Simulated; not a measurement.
# RhSe2, r2SCAN: a self-consistent calculation at fixed positions

Program: an electronic-structure code (development build), plane waves with its own PAW datasets. The cell is a known structure type with other elements put in, then strained and with its atoms displaced. It was generated, and needn't be a real material.

## Input

Lengths are in Å, energies in eV and positions fractional. Keys for the starting density, mixing and convergence are left out.

```yaml
crystal:
  lattice:
    - [1.855217, 3.199239, -0.000232]
    - [-1.842954, 3.192159, -0.00199]
    - [0.002233, -0.00163, 4.681472]
  atoms:
    - { symbol: Rh, position: [0.002648, 0.003937, 0.994069] }
    - { symbol: Se, position: [0.32499, 0.347298, 0.242844] }
    - { symbol: Se, position: [0.666472, 0.653439, 0.748767] }
kpoints:
  mp_grid: { grid: [6, 6, 4], shift: [0.5, 0.0, 0.0] }
magnetization:
  spin_polarized: false
scf:
  occupations: { method: fermi_dirac }
  lower_state_search: "off"
hamiltonian:
  pseudopotentials: { kind: paw }
  xc: r2scan
basis:
  ecutwfc: 500
```

## Result

- Free energy: -17372.6296 eV per cell, -5790.8765 eV per atom (its zero depends on the PAW datasets)
- Energy extrapolated to zero smearing: -17372.6018 eV per cell
- Valence electrons: 49
- k-points at the start of the run: 72
- Spin: not polarised

Electrons near each atom are the smooth valence density's integral over a sphere (radii in Å: Rh 1.40, Se 1.40). The spheres may overlap, only waves up to 11 Å⁻¹ are summed, and the values aren't ionic charges.

| Atom | Electrons |
|---|---|
| Rh 1 | 16.66 |
| Se 2 | 15.22 |
| Se 3 | 15.23 |

Long-wave Fourier components of the smooth valence density, as its integral over the cell times exp(-iG·r), in electrons:

| h k l | d, Å | Re | Im |
|---|---|---|---|
| 0 0 1 | 4.681 | 14.3 | 0.53 |
| 1 0 0 | 3.206 | 0.53 | -0.48 |
| 1 1 0 | 3.196 | 1.19 | -0.71 |
| 0 1 0 | 3.196 | -1.61 | -0.25 |
| 1 0 1 | 2.646 | -8.10 | -0.74 |
| 1 0 -1 | 2.645 | 26.8 | -0.51 |
| 0 1 -1 | 2.641 | 25.5 | -1.05 |
| 1 1 -1 | 2.640 | -8.45 | -0.72 |
| 1 1 1 | 2.639 | 27.0 | 0.84 |
| 0 1 1 | 2.638 | -6.98 | -0.28 |
| 0 0 2 | 2.341 | -9.73 | -0.33 |
| 1 0 2 | 1.891 | 12.6 | 0.87 |
| 1 0 -2 | 1.890 | 13.5 | -0.75 |
| 0 1 -2 | 1.889 | 14.8 | -1.09 |

This state isn't known to be the ground state.
